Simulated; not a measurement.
# ErH2, r2SCAN +U with spin-orbit coupling: a self-consistent calculation at fixed positions

Program: an electronic-structure code (development build), plane waves with its own PAW datasets. The cell matches entry 9009012 of the Crystallography Open Database, at 1.043 times its volume per atom.

## Input

Lengths are in Å, energies in eV and positions fractional. Keys for the starting density, mixing and convergence are left out.

```yaml
crystal:
  lattice:
    - [0.0, 2.597644, 2.597644]
    - [2.597644, 0.0, 2.597644]
    - [2.597644, 2.597644, 0.0]
  atoms:
    - { symbol: Er, position: [0.0, 0.0, 0.0] }
    - { symbol: H, position: [0.25, 0.25, 0.25] }
    - { symbol: H, position: [0.75, 0.75, 0.75] }
kpoints:
  mp_grid: { grid: [6, 6, 6], shift: [0.0, 0.0, 0.0] }
magnetization:
  noncollinear: true
  spin_orbit: true
scf:
  occupations: { method: fermi_dirac }
hamiltonian:
  pseudopotentials: { kind: paw_fr }
  xc: r2scan
  hubbard:
    projectors: all-electron-ortho-atomic
    sites: [{ species: Er, l: f, u_eff: 6.45 }]
basis:
  ecutwfc: 500
```

## Result

- Free energy: -12108.1307 eV per cell, -4036.0436 eV per atom (its zero depends on the PAW datasets)
- Energy extrapolated to zero smearing: -12108.1229 eV per cell
- Valence electrons: 24
- k-points at the start of the run: 112 (the crystal's symmetry wasn't imposed)
- Spin: spinor wavefunctions, with every site's spin moment under 0.01 μB

Electrons near each atom are the smooth valence density's integral over a sphere (radii in Å: Er 1.40, H 0.66). The spheres may overlap, only waves up to 11 Å⁻¹ are summed, and the values aren't ionic charges.

| Atom | Electrons |
|---|---|
| Er 1 | 20.12 |
| H 2 | 0.71 |
| H 3 | 0.71 |

Eigenvalues of the Hubbard occupation matrices (spin and orbital together):

- Er 1 4f: 0.00 0.00 0.98 0.98 0.99 0.99 0.99 0.99 1.00 1.00 1.00 1.00 1.00 1.00

Long-wave Fourier components of the smooth valence density, as its integral over the cell times exp(-iG·r), in electrons:

| h k l | d, Å | Re | Im |
|---|---|---|---|
| 0 0 1 | 2.999 | 14.7 | 0.00 |
| 0 1 0 | 2.999 | 14.7 | 0.00 |
| 1 0 0 | 2.999 | 14.7 | 0.00 |
| 1 1 1 | 2.999 | 14.7 | 0.00 |
| 0 1 1 | 2.598 | 11.8 | 0.00 |
| 1 0 1 | 2.598 | 11.8 | 0.00 |
| 1 1 0 | 2.598 | 11.8 | 0.00 |
| 0 1 -1 | 1.837 | 10.2 | 0.00 |
| 1 0 -1 | 1.837 | 10.2 | 0.00 |
| 1 1 2 | 1.837 | 10.2 | 0.00 |
| 1 2 1 | 1.837 | 10.2 | 0.00 |
| 1 -1 0 | 1.837 | 10.2 | 0.00 |
| 2 1 1 | 1.837 | 10.2 | 0.00 |
| 0 1 2 | 1.566 | 7.30 | 0.00 |

A later search on this cell and these settings reached a state 1169 meV per atom lower, so the state above isn't the ground state. An open f shell has many self-consistent states, and a run often ends in a higher one.
